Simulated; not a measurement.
# Pt3SeRe, PBE with spin-orbit coupling: a self-consistent calculation at fixed positions

Program: an electronic-structure code (development build), plane waves with its own PAW datasets. The cell is a known structure type with other elements put in, at an estimated volume. It was generated, and needn't be a real material.

## Input

Lengths are in Å, energies in eV and positions fractional. Keys for the starting density, mixing and convergence are left out.

```yaml
crystal:
  lattice:
    - [4.0296669, 0.0, 0.0]
    - [0.0, 4.0296669, 0.0]
    - [0.0, 0.0, 5.09895745]
  atoms:
    - { symbol: Pt, position: [0.5, 0.5, 0.1059] }
    - { symbol: Se, position: [0.5, 0.5, 0.662] }
    - { symbol: Pt, position: [0.0, 0.5, 0.5] }
    - { symbol: Pt, position: [0.5, 0.0, 0.5] }
    - { symbol: Re, position: [0.0, 0.0, 0.0], spin: 2, spin_axis: [0.0, 0.0, 1.0] }
kpoints:
  mp_grid: { grid: [5, 5, 4], shift: [0.5, 0.5, 0.0] }
magnetization:
  noncollinear: true
  spin_orbit: true
scf:
  occupations: { method: fermi_dirac }
hamiltonian:
  pseudopotentials: { kind: paw_fr }
  xc: pbe
basis:
  ecutwfc: 420
```

## Result

- Free energy: -54030.5152 eV per cell, -10806.1030 eV per atom (its zero depends on the PAW datasets)
- Energy extrapolated to zero smearing: -54030.4497 eV per cell
- Valence electrons: 85
- k-points at the start of the run: 19
- Spin: spinor wavefunctions
- Total spin moment of the cell: about (0.0, 0.0, 2.1) μB

Electrons near each atom are the smooth valence density's integral over a sphere (radii in Å: Pt 1.40, Se 1.40, Re 1.40). The spheres may overlap, only waves up to 11 Å⁻¹ are summed, and the values aren't ionic charges. The spin moments are the program's own, under a smooth weight round each atom that overlaps its neighbours', so an atom can show some of a neighbour's spin and they needn't add up to the total.

| Atom | Electrons | Spin moment (x, y, z), μB |
|---|---|---|
| Pt 1 | 17.18 | 0.00, 0.00, 0.07 |
| Se 2 | 16.94 | 0.00, 0.00, 0.00 |
| Pt 3 | 17.51 | 0.00, 0.00, 0.04 |
| Pt 4 | 17.51 | 0.00, 0.00, 0.04 |
| Re 5 | 13.12 | 0.00, 0.00, 1.43 |

Long-wave Fourier components of the smooth valence density, as its integral over the cell times exp(-iG·r), in electrons:

| h k l | d, Å | Re | Im |
|---|---|---|---|
| 0 0 1 | 5.099 | -13.3 | 2.39 |
| 0 1 0 | 4.030 | -15.4 | 0.00 |
| 1 0 0 | 4.030 | -15.4 | 0.00 |
| 0 1 1 | 3.162 | 5.44 | -2.53 |
| 0 1 -1 | 3.162 | 5.44 | 2.53 |
| 1 0 1 | 3.162 | 5.44 | -2.53 |
| 1 0 -1 | 3.162 | 5.44 | 2.53 |
| 1 1 0 | 2.849 | 7.70 | 0.00 |
| 1 -1 0 | 2.849 | 7.70 | 0.00 |
| 0 0 2 | 2.550 | 22.9 | -17.7 |
| 1 1 1 | 2.487 | 26.1 | 2.59 |
| 1 1 -1 | 2.487 | 26.1 | -2.59 |
| 1 -1 1 | 2.487 | 26.1 | 2.59 |
| 1 -1 -1 | 2.487 | 26.1 | -2.59 |

This state isn't known to be the ground state.
